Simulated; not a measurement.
# Ru4S8, a composed functional: a self-consistent calculation at fixed positions

Program: an electronic-structure code (development build), plane waves with its own PAW datasets. The cell is a known structure type with other elements put in, at an estimated volume. It was generated, and needn't be a real material.

## Input

Lengths are in Å, energies in eV and positions fractional. Keys for the starting density, mixing and convergence are left out.

```yaml
crystal:
  lattice:
    - [5.54453263, 0.0, 0.0]
    - [0.0, 5.54453263, 0.0]
    - [0.0, 0.0, 5.54453263]
  atoms:
    - { symbol: Ru, position: [0.0, 0.0, 0.0] }
    - { symbol: Ru, position: [0.5, 0.0, 0.5] }
    - { symbol: Ru, position: [0.5, 0.5, 0.0] }
    - { symbol: Ru, position: [0.0, 0.5, 0.5] }
    - { symbol: S, position: [0.38616, 0.38616, 0.38616] }
    - { symbol: S, position: [0.11384, 0.61384, 0.88616] }
    - { symbol: S, position: [0.88616, 0.11384, 0.61384] }
    - { symbol: S, position: [0.61384, 0.88616, 0.11384] }
    - { symbol: S, position: [0.61384, 0.61384, 0.61384] }
    - { symbol: S, position: [0.88616, 0.38616, 0.11384] }
    - { symbol: S, position: [0.11384, 0.88616, 0.38616] }
    - { symbol: S, position: [0.38616, 0.11384, 0.88616] }
kpoints:
  mp_grid: { grid: [3, 3, 3], shift: [0.5, 0.5, 0.5] }
magnetization:
  spin_polarized: false
scf:
  occupations: { method: fermi_dirac }
  lower_state_search: "off"
hamiltonian:
  pseudopotentials: { kind: paw }
  xc:
    exchange: { pbe: { weight: 1.0, kappa: 1.012, mu: 0.1433 } }
    correlation: pbe
basis:
  ecutwfc: 420
```

## Result

- Free energy: -30403.8258 eV per cell, -2533.6522 eV per atom (its zero depends on the PAW datasets)
- Energy extrapolated to zero smearing: -30403.8250 eV per cell
- Valence electrons: 112
- k-points at the start of the run: 4
- Spin: not polarised

Electrons near each atom are the smooth valence density's integral over a sphere (radii in Å: Ru 1.40, S 1.32). The spheres may overlap, only waves up to 11 Å⁻¹ are summed, and the values aren't ionic charges.

| Atom | Electrons |
|---|---|
| Ru 1 | 15.73 |
| Ru 2 | 15.73 |
| Ru 3 | 15.73 |
| Ru 4 | 15.73 |
| S 5 | 5.70 |
| S 6 | 5.70 |
| S 7 | 5.70 |
| S 8 | 5.70 |
| S 9 | 5.70 |
| S 10 | 5.70 |
| S 11 | 5.70 |
| S 12 | 5.70 |

Long-wave Fourier components of the smooth valence density, as its integral over the cell times exp(-iG·r), in electrons:

| h k l | d, Å | Re | Im |
|---|---|---|---|
| 1 1 1 | 3.201 | 31.3 | 0.00 |
| 1 1 -1 | 3.201 | 31.3 | 0.00 |
| 1 -1 1 | 3.201 | 31.3 | 0.00 |
| 1 -1 -1 | 3.201 | 31.3 | 0.00 |
| 0 0 2 | 2.772 | 38.3 | 0.00 |
| 0 2 0 | 2.772 | 38.3 | 0.00 |
| 2 0 0 | 2.772 | 38.3 | 0.00 |
| 0 2 1 | 2.480 | 8.72 | 0.00 |
| 0 2 -1 | 2.480 | -8.72 | 0.00 |
| 1 0 2 | 2.480 | 8.72 | 0.00 |
| 1 0 -2 | 2.480 | -8.72 | 0.00 |
| 2 1 0 | 2.480 | 8.72 | 0.00 |
| 2 -1 0 | 2.480 | -8.72 | 0.00 |
| 1 1 2 | 2.264 | -5.18 | 0.00 |

This state isn't known to be the ground state.
